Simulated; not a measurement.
# ZrP, PBE: a self-consistent calculation at fixed positions

Program: an electronic-structure code (development build), plane waves with its own PAW datasets. The cell is strained, with displaced atoms. It was generated, and needn't be a real material.

## Input

Lengths are in Å, energies in eV and positions fractional. Keys for the starting density, mixing and convergence are left out.

```yaml
crystal:
  lattice:
    - [-0.002249, 2.666512, 2.626428]
    - [2.632907, 0.022496, 2.601683]
    - [2.660003, 2.668863, -0.0046]
  atoms:
    - { symbol: Zr, position: [0.012064, 0.056206, 0.934012] }
    - { symbol: P, position: [0.448418, 0.483736, 0.561371] }
kpoints:
  mp_grid: { grid: [6, 6, 6], shift: [0.0, 0.0, 0.0] }
magnetization:
  spin_polarized: false
scf:
  occupations: { method: fermi_dirac, width: 0.1273 }
  lower_state_search: "off"
hamiltonian:
  pseudopotentials: { kind: paw }
  xc: pbe
basis:
  ecutwfc: 420
```

## Result

- Free energy: -4941.4082 eV per cell, -2470.7041 eV per atom (its zero depends on the PAW datasets)
- Energy extrapolated to zero smearing: -4941.3751 eV per cell
- Valence electrons: 17
- k-points at the start of the run: 112
- Spin: not polarised

Electrons near each atom are the smooth valence density's integral over a sphere (radii in Å: Zr 1.40, P 1.39). The spheres may overlap, only waves up to 11 Å⁻¹ are summed, and the values aren't ionic charges.

| Atom | Electrons |
|---|---|
| Zr 1 | 10.27 |
| P 2 | 5.02 |

Long-wave Fourier components of the smooth valence density, as its integral over the cell times exp(-iG·r), in electrons:

| h k l | d, Å | Re | Im |
|---|---|---|---|
| 0 0 1 | 3.061 | 3.77 | 3.25 |
| 1 0 0 | 3.058 | 4.21 | -1.11 |
| 1 1 1 | 3.054 | 4.11 | -0.17 |
| 0 1 0 | 3.020 | 3.73 | -2.30 |
| 1 0 1 | 2.656 | 6.13 | 1.60 |
| 0 1 1 | 2.647 | 6.32 | -0.06 |
| 1 1 0 | 2.616 | 5.60 | -1.51 |
| 1 1 2 | 1.884 | 2.75 | 0.99 |
| 1 0 -1 | 1.871 | 2.50 | -1.13 |
| 2 1 1 | 1.871 | 2.79 | -0.16 |
| 1 -1 0 | 1.866 | 2.78 | 0.78 |
| 0 1 -1 | 1.857 | 2.05 | -1.74 |
| 1 2 1 | 1.851 | 2.56 | -0.90 |
| 2 1 2 | 1.605 | 1.89 | 0.55 |

This state isn't known to be the ground state.
